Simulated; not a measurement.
# CB2TbIrTl, a composed functional: a self-consistent calculation at fixed positions

Program: an electronic-structure code (development build), plane waves with its own PAW datasets. The cell is a crystal's, with a point defect. It was generated, and needn't be a real material.

## Input

Lengths are in Å, energies in eV and positions fractional. Keys for the starting density, mixing and convergence are left out.

```yaml
crystal:
  lattice:
    - [0.011414, 3.849131, -0.02075]
    - [3.905086, 0.011414, 0.013203]
    - [1.938807, 1.960829, -5.58437]
  atoms:
    - { symbol: C, position: [0.979395, 0.99896, 0.978164] }
    - { symbol: B, position: [0.120234, 0.119653, 0.730775] }
    - { symbol: B, position: [0.852065, 0.889928, 0.281483] }
    - { symbol: Tb, position: [0.484456, 0.484599, 0.006672] }
    - { symbol: Ir, position: [0.77219, 0.245357, 0.514985] }
    - { symbol: Tl, position: [0.248044, 0.742937, 0.502504] }
kpoints:
  mp_grid: { grid: [5, 5, 3], shift: [0.5, 0.0, 0.0] }
magnetization:
  spin_polarized: false
scf:
  occupations: { method: cold, width: 0.0614 }
  lower_state_search: standard
hamiltonian:
  pseudopotentials: { kind: paw }
  xc: { exchange: r2scan, correlation: pbe }
basis:
  ecutwfc: 500
```

## Result

- Free energy: -33917.7737 eV per cell, -5652.9623 eV per atom (its zero depends on the PAW datasets)
- Energy extrapolated to zero smearing: -33917.7737 eV per cell
- Valence electrons: 59
- k-points at the start of the run: 38
- Spin: not polarised

Electrons near each atom are the smooth valence density's integral over a sphere (radii in Å: C 1.06, B 1.15, Tb 1.40, Ir 1.40, Tl 1.40). The spheres may overlap, only waves up to 11 Å⁻¹ are summed, and the values aren't ionic charges.

| Atom | Electrons |
|---|---|
| C 1 | 4.14 |
| B 2 | 3.62 |
| B 3 | 2.97 |
| Tb 4 | 16.71 |
| Ir 5 | 16.27 |
| Tl 6 | 11.81 |

Long-wave Fourier components of the smooth valence density, as its integral over the cell times exp(-iG·r), in electrons:

| h k l | d, Å | Re | Im |
|---|---|---|---|
| 0 0 1 | 5.580 | -6.34 | 1.35 |
| 0 1 0 | 3.694 | -7.65 | -4.94 |
| 0 1 1 | 3.678 | -7.46 | 3.12 |
| 1 0 1 | 3.651 | -10.9 | -3.07 |
| 1 0 0 | 3.626 | -6.15 | 2.69 |
| 0 0 2 | 2.790 | 26.1 | -2.01 |
| 1 1 1 | 2.749 | -0.11 | 3.92 |
| 1 -1 0 | 2.733 | 0.02 | 2.33 |
| 0 1 -1 | 2.703 | -10.8 | 0.87 |
| 1 0 2 | 2.690 | -7.79 | 3.03 |
| 0 1 2 | 2.684 | -12.0 | -1.87 |
| 1 0 -1 | 2.660 | -10.6 | -4.47 |
| 1 1 2 | 2.469 | 23.9 | -0.31 |
| 1 -1 1 | 2.467 | 24.7 | -2.21 |

This state isn't known to be the ground state.
